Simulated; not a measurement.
# GeCoSe4Cu2, PBE: a self-consistent calculation at fixed positions

Program: an electronic-structure code (development build), plane waves with its own PAW datasets. The cell is a known structure type with other elements put in, at an estimated volume. It was generated, and needn't be a real material.

## Input

Lengths are in Å, energies in eV and positions fractional. Keys for the starting density, mixing and convergence are left out.

```yaml
crystal:
  lattice:
    - [0.0, 5.456355, 0.0]
    - [5.456355, 0.0, 0.0]
    - [2.728178, 2.728178, -5.455243]
  atoms:
    - { symbol: Ge, position: [0.5, 0.5, 0.0] }
    - { symbol: Co, position: [0.0, 0.0, 0.0] }
    - { symbol: Se, position: [0.3753, 0.3753, 0.7336] }
    - { symbol: Se, position: [0.6247, 0.1089, 0.2664] }
    - { symbol: Se, position: [0.8911, 0.8911, 0.7336] }
    - { symbol: Se, position: [0.1089, 0.6247, 0.2664] }
    - { symbol: Cu, position: [0.75, 0.25, 0.5] }
    - { symbol: Cu, position: [0.25, 0.75, 0.5] }
kpoints:
  mp_grid: { grid: [4, 4, 4], shift: [0.0, 0.0, 0.0] }
magnetization:
  spin_polarized: false
scf:
  occupations: { method: methfessel_paxton, width: 0.2034 }
  lower_state_search: "off"
hamiltonian:
  pseudopotentials: { kind: paw }
  xc: pbe
basis:
  ecutwfc: 420
```

## Result

- Free energy: -44548.7255 eV per cell, -5568.5907 eV per atom (its zero depends on the PAW datasets)
- Energy extrapolated to zero smearing: -44548.7249 eV per cell
- Valence electrons: 133
- k-points at the start of the run: 13
- Spin: not polarised

Electrons near each atom are the smooth valence density's integral over a sphere (radii in Å: Ge 1.40, Co 1.39, Se 1.40, Cu 1.40). The spheres may overlap, only waves up to 11 Å⁻¹ are summed, and the values aren't ionic charges.

| Atom | Electrons |
|---|---|
| Ge 1 | 12.99 |
| Co 2 | 16.72 |
| Se 3 | 15.23 |
| Se 4 | 15.23 |
| Se 5 | 15.23 |
| Se 6 | 15.23 |
| Cu 7 | 18.97 |
| Cu 8 | 18.97 |

Long-wave Fourier components of the smooth valence density, as its integral over the cell times exp(-iG·r), in electrons:

| h k l | d, Å | Re | Im |
|---|---|---|---|
| 0 0 1 | 5.455 | -12.9 | 0.00 |
| 0 1 1 | 4.880 | 5.04 | 0.00 |
| 1 0 0 | 4.880 | 5.04 | 0.00 |
| 1 0 1 | 4.880 | 5.04 | 0.00 |
| 0 1 0 | 4.880 | 5.04 | 0.00 |
| 1 1 1 | 3.858 | -7.10 | 0.00 |
| 1 -1 0 | 3.858 | -7.10 | 0.00 |
| 1 1 0 | 3.150 | 52.5 | 44.4 |
| 1 1 2 | 3.150 | 52.5 | -44.4 |
| 1 -1 -1 | 3.150 | 52.5 | -44.4 |
| 1 -1 1 | 3.150 | 52.5 | 44.4 |
| 1 0 -1 | 3.026 | 1.30 | 0.00 |
| 0 1 2 | 3.026 | 1.30 | 0.00 |
| 0 1 -1 | 3.026 | 1.30 | 0.00 |

This state isn't known to be the ground state.
